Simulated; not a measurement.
# Tl4AsSnS4, r2SCAN: a self-consistent calculation at fixed positions

Program: an electronic-structure code (development build), plane waves with its own PAW datasets. The cell is a crystal's, with a point defect. It was generated, and needn't be a real material.

## Input

Lengths are in Å, energies in eV and positions fractional. Keys for the starting density, mixing and convergence are left out.

```yaml
crystal:
  lattice:
    - [0.011671, 3.985319, -0.022756]
    - [5.438115, -1.976815, 0.016741]
    - [-0.053202, 2.057452, -11.371336]
  atoms:
    - { symbol: Tl, position: [0.976466, 0.785469, 0.82009] }
    - { symbol: Tl, position: [0.088539, 0.324799, 0.197605] }
    - { symbol: Tl, position: [0.914663, 0.234815, 0.615922] }
    - { symbol: Tl, position: [0.15611, 0.72869, 0.403341] }
    - { symbol: As, position: [0.469218, 0.778617, 0.965289] }
    - { symbol: Sn, position: [0.616684, 0.28631, 0.010081] }
    - { symbol: S, position: [0.257718, 0.185833, 0.759455] }
    - { symbol: S, position: [0.814286, 0.796406, 0.267922] }
    - { symbol: S, position: [0.543371, 0.790096, 0.59937] }
    - { symbol: S, position: [0.481861, 0.308345, 0.402698] }
kpoints:
  mp_grid: { grid: [5, 4, 2], shift: [0.5, 0.0, 0.0] }
magnetization:
  spin_polarized: false
scf:
  occupations: { method: fermi_dirac, width: 0.1241 }
  lower_state_search: "off"
hamiltonian:
  pseudopotentials: { kind: paw }
  xc: r2scan
total_charge: -2
basis:
  ecutwfc: 500
```

## Result

- Free energy: -60340.7054 eV per cell, -6034.0705 eV per atom (its zero depends on the PAW datasets)
- Energy extrapolated to zero smearing: -60340.5957 eV per cell
- Valence electrons: 107
- k-points at the start of the run: 22
- Spin: not polarised

Electrons near each atom are the smooth valence density's integral over a sphere (radii in Å: Tl 1.40, As 1.40, Sn 1.40, S 1.32). The spheres may overlap, only waves up to 11 Å⁻¹ are summed, and the values aren't ionic charges.

| Atom | Electrons |
|---|---|
| Tl 1 | 11.61 |
| Tl 2 | 11.34 |
| Tl 3 | 11.44 |
| Tl 4 | 11.35 |
| As 5 | 14.21 |
| Sn 6 | 12.21 |
| S 7 | 5.59 |
| S 8 | 5.40 |
| S 9 | 5.32 |
| S 10 | 5.25 |

Long-wave Fourier components of the smooth valence density, as its integral over the cell times exp(-iG·r), in electrons:

| h k l | d, Å | Re | Im |
|---|---|---|---|
| 0 0 1 | 11.359 | 7.79 | 3.02 |
| 0 0 2 | 5.680 | 7.06 | 6.80 |
| 0 1 0 | 5.444 | -0.45 | 2.85 |
| 0 1 -1 | 4.921 | 4.88 | -9.02 |
| 0 1 1 | 4.897 | -4.99 | 11.6 |
| 0 1 -2 | 3.942 | 26.3 | 2.11 |
| 0 1 2 | 3.918 | -29.1 | 5.01 |
| 0 0 3 | 3.786 | 12.8 | 6.32 |
| 1 0 1 | 3.704 | -20.9 | 4.13 |
| 1 0 0 | 3.694 | 3.14 | -1.37 |
| 1 -1 1 | 3.693 | 2.29 | 0.54 |
| 1 -1 0 | 3.678 | -7.56 | 5.15 |
| 1 0 2 | 3.372 | -18.1 | 1.01 |
| 1 -1 2 | 3.367 | 2.61 | 1.09 |

This state isn't known to be the ground state.
